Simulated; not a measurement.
# Ce2H2Ge2Co2, a composed functional: a self-consistent calculation at fixed positions

Program: an electronic-structure code (development build), plane waves with its own PAW datasets. The cell matches entry 1533358 of the Crystallography Open Database, at 1.037 times its volume per atom.

## Input

Lengths are in Å, energies in eV and positions fractional. Keys for the starting density, mixing and convergence are left out.

```yaml
crystal:
  lattice:
    - [4.08906933, 0.0, 0.0]
    - [0.0, 4.08906933, 0.0]
    - [0.0, 0.0, 7.82894833]
  atoms:
    - { symbol: Ce, position: [0.25, 0.25, 0.6709] }
    - { symbol: Ce, position: [0.75, 0.75, 0.3291] }
    - { symbol: H, position: [0.25, 0.75, 0.5] }
    - { symbol: H, position: [0.75, 0.25, 0.5] }
    - { symbol: Ge, position: [0.25, 0.25, 0.1643] }
    - { symbol: Ge, position: [0.75, 0.75, 0.8357] }
    - { symbol: Co, position: [0.75, 0.25, 0.0] }
    - { symbol: Co, position: [0.25, 0.75, 0.0] }
kpoints:
  mp_grid: { grid: [5, 5, 3], shift: [0.0, 0.0, 0.0] }
magnetization:
  spin_polarized: false
scf:
  occupations: { method: fermi_dirac }
  lower_state_search: "off"
hamiltonian:
  pseudopotentials: { kind: paw }
  xc: { exchange: pbe, correlation: pbe }
basis:
  ecutwfc: 420
```

## Result

- Free energy: -32029.9725 eV per cell, -4003.7466 eV per atom (its zero depends on the PAW datasets)
- Energy extrapolated to zero smearing: -32029.7347 eV per cell
- Valence electrons: 88
- k-points at the start of the run: 12
- Spin: not polarised

Electrons near each atom are the smooth valence density's integral over a sphere (radii in Å: Ce 1.40, H 0.66, Ge 1.40, Co 1.39). The spheres may overlap, only waves up to 11 Å⁻¹ are summed, and the values aren't ionic charges.

| Atom | Electrons |
|---|---|
| Ce 1 | 9.29 |
| Ce 2 | 9.29 |
| H 3 | 0.65 |
| H 4 | 0.65 |
| Ge 5 | 13.16 |
| Ge 6 | 13.16 |
| Co 7 | 16.70 |
| Co 8 | 16.70 |

Long-wave Fourier components of the smooth valence density, as its integral over the cell times exp(-iG·r), in electrons:

| h k l | d, Å | Re | Im |
|---|---|---|---|
| 0 0 1 | 7.829 | 34.2 | 0.00 |
| 0 0 2 | 3.914 | 12.1 | 0.00 |
| 0 1 1 | 3.624 | -7.81 | 0.00 |
| 0 1 -1 | 3.624 | 7.81 | 0.00 |
| 1 0 1 | 3.624 | -7.81 | 0.00 |
| 1 0 -1 | 3.624 | 7.81 | 0.00 |
| 1 1 0 | 2.891 | -1.24 | 0.00 |
| 1 -1 0 | 2.891 | 1.24 | 0.00 |
| 0 1 2 | 2.828 | -23.2 | 0.00 |
| 0 1 -2 | 2.828 | 23.2 | 0.00 |
| 1 0 2 | 2.828 | -23.2 | 0.00 |
| 1 0 -2 | 2.828 | 23.2 | 0.00 |
| 1 1 1 | 2.712 | 16.8 | 0.00 |
| 1 1 -1 | 2.712 | 16.8 | 0.00 |

This state isn't known to be the ground state.
